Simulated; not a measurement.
# BaP2SZn, r2SCAN: a self-consistent calculation at fixed positions

Program: an electronic-structure code (development build), plane waves with its own PAW datasets. The cell is a crystal's, with a point defect. It was generated, and needn't be a real material.

## Input

Lengths are in Å, energies in eV and positions fractional. Keys for the starting density, mixing and convergence are left out.

```yaml
crystal:
  lattice:
    - [-0.013017, 3.92463, -0.015811]
    - [4.03802, -0.013017, 0.085173]
    - [1.872334, 1.981827, -6.481137]
  atoms:
    - { symbol: Ba, position: [0.994831, 0.060664, 0.022676] }
    - { symbol: P, position: [0.428792, 0.368274, 0.230563] }
    - { symbol: P, position: [0.670645, 0.615992, 0.696773] }
    - { symbol: S, position: [0.749112, 0.237356, 0.52876] }
    - { symbol: Zn, position: [0.283372, 0.706704, 0.511127] }
kpoints:
  mp_grid: { grid: [5, 5, 3], shift: [0.0, 0.5, 0.0] }
magnetization:
  spin_polarized: false
scf:
  occupations: { method: fermi_dirac, width: 0.0115 }
  lower_state_search: "off"
hamiltonian:
  pseudopotentials: { kind: paw }
  xc: r2scan
basis:
  ecutwfc: 500
```

## Result

- Free energy: -11714.4949 eV per cell, -2342.8990 eV per atom (its zero depends on the PAW datasets)
- Energy extrapolated to zero smearing: -11714.4943 eV per cell
- Valence electrons: 38
- k-points at the start of the run: 38
- Spin: not polarised

Electrons near each atom are the smooth valence density's integral over a sphere (radii in Å: Ba 1.40, P 1.39, S 1.32, Zn 1.40). The spheres may overlap, only waves up to 11 Å⁻¹ are summed, and the values aren't ionic charges.

| Atom | Electrons |
|---|---|
| Ba 1 | 7.46 |
| P 2 | 4.48 |
| P 3 | 4.85 |
| S 4 | 5.44 |
| Zn 5 | 11.44 |

Long-wave Fourier components of the smooth valence density, as its integral over the cell times exp(-iG·r), in electrons:

| h k l | d, Å | Re | Im |
|---|---|---|---|
| 0 0 1 | 6.511 | -9.06 | 0.27 |
| 0 1 0 | 3.902 | -1.65 | 3.37 |
| 0 1 1 | 3.809 | 3.15 | -9.04 |
| 1 0 1 | 3.766 | 3.57 | 5.39 |
| 1 0 0 | 3.749 | -0.85 | -4.40 |
| 0 0 2 | 3.256 | 11.4 | -5.34 |
| 0 1 -1 | 3.020 | 8.26 | -6.83 |
| 1 0 2 | 2.922 | 4.06 | -5.81 |
| 1 0 -1 | 2.900 | 6.86 | 5.10 |
| 0 1 2 | 2.895 | 3.16 | 5.25 |
| 1 -1 0 | 2.822 | -3.92 | 3.98 |
| 1 1 1 | 2.805 | -4.79 | -1.17 |
| 1 -1 1 | 2.623 | 10.8 | -3.88 |
| 1 1 0 | 2.599 | 12.1 | -0.29 |

This state isn't known to be the ground state.
